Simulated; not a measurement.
# F6I2Te4, a composed functional: a self-consistent calculation at fixed positions

Program: an electronic-structure code (development build), plane waves with its own PAW datasets. The cell is a known structure type with other elements put in, then strained and with its atoms displaced. It was generated, and needn't be a real material.

## Input

Lengths are in Å, energies in eV and positions fractional. Keys for the starting density, mixing and convergence are left out.

```yaml
crystal:
  lattice:
    - [-0.05448, 4.660204, 0.06142]
    - [6.866941, -2.414246, -0.109132]
    - [0.108496, -0.131244, -9.865031]
  atoms:
    - { symbol: F, position: [0.252391, 0.397461, 0.463845] }
    - { symbol: F, position: [0.873968, 0.596387, 0.953162] }
    - { symbol: F, position: [0.279408, 0.420349, 0.032796] }
    - { symbol: F, position: [0.84019, 0.579714, 0.527998] }
    - { symbol: I, position: [0.02849, 0.026145, 0.75648] }
    - { symbol: I, position: [0.023075, 0.955461, 0.264847] }
    - { symbol: F, position: [0.300838, 0.554324, 0.761239] }
    - { symbol: F, position: [0.747052, 0.447624, 0.228101] }
    - { symbol: Te, position: [0.361702, 0.726485, 0.542477] }
    - { symbol: Te, position: [0.671744, 0.290447, 0.075648] }
    - { symbol: Te, position: [0.413344, 0.728976, 0.933921] }
    - { symbol: Te, position: [0.620093, 0.272495, 0.435178] }
kpoints:
  mp_grid: { grid: [4, 3, 2], shift: [0.0, 0.0, 0.5] }
magnetization:
  spin_polarized: false
scf:
  occupations: { method: methfessel_paxton, width: 0.297 }
  lower_state_search: "off"
hamiltonian:
  pseudopotentials: { kind: paw }
  xc: { exchange: rpbe, correlation: lyp }
basis:
  ecutwfc: 420
```

## Result

- Free energy: -47834.3369 eV per cell, -3986.1947 eV per atom (its zero depends on the PAW datasets)
- Energy extrapolated to zero smearing: -47834.3279 eV per cell
- Valence electrons: 140
- k-points at the start of the run: 12
- Spin: not polarised

Electrons near each atom are the smooth valence density's integral over a sphere (radii in Å: F 0.96, I 1.40, Te 1.40). The spheres may overlap, only waves up to 11 Å⁻¹ are summed, and the values aren't ionic charges.

| Atom | Electrons |
|---|---|
| F 1 | 6.63 |
| F 2 | 6.62 |
| F 3 | 6.63 |
| F 4 | 6.63 |
| I 5 | 14.98 |
| I 6 | 14.97 |
| F 7 | 6.64 |
| F 8 | 6.76 |
| Te 9 | 13.71 |
| Te 10 | 14.01 |
| Te 11 | 13.72 |
| Te 12 | 13.75 |

Long-wave Fourier components of the smooth valence density, as its integral over the cell times exp(-iG·r), in electrons:

| h k l | d, Å | Re | Im |
|---|---|---|---|
| 0 0 1 | 9.861 | -0.83 | -2.37 |
| 0 1 0 | 6.837 | -15.0 | 1.90 |
| 0 1 1 | 5.677 | -23.9 | 1.77 |
| 0 1 -1 | 5.562 | 17.7 | -0.53 |
| 0 0 2 | 4.930 | 18.4 | 6.19 |
| 1 -1 0 | 4.441 | 0.89 | -5.85 |
| 1 0 0 | 4.378 | -2.01 | -3.23 |
| 1 -1 -1 | 4.099 | 26.1 | -0.26 |
| 0 1 2 | 4.041 | -41.5 | 5.24 |
| 1 0 -1 | 4.027 | -19.4 | 4.22 |
| 1 -1 1 | 4.002 | -24.8 | 6.61 |
| 1 0 1 | 3.976 | 19.8 | 4.54 |
| 0 1 -2 | 3.958 | -30.9 | -2.52 |
| 0 2 0 | 3.418 | 0.43 | 4.52 |

This state isn't known to be the ground state.
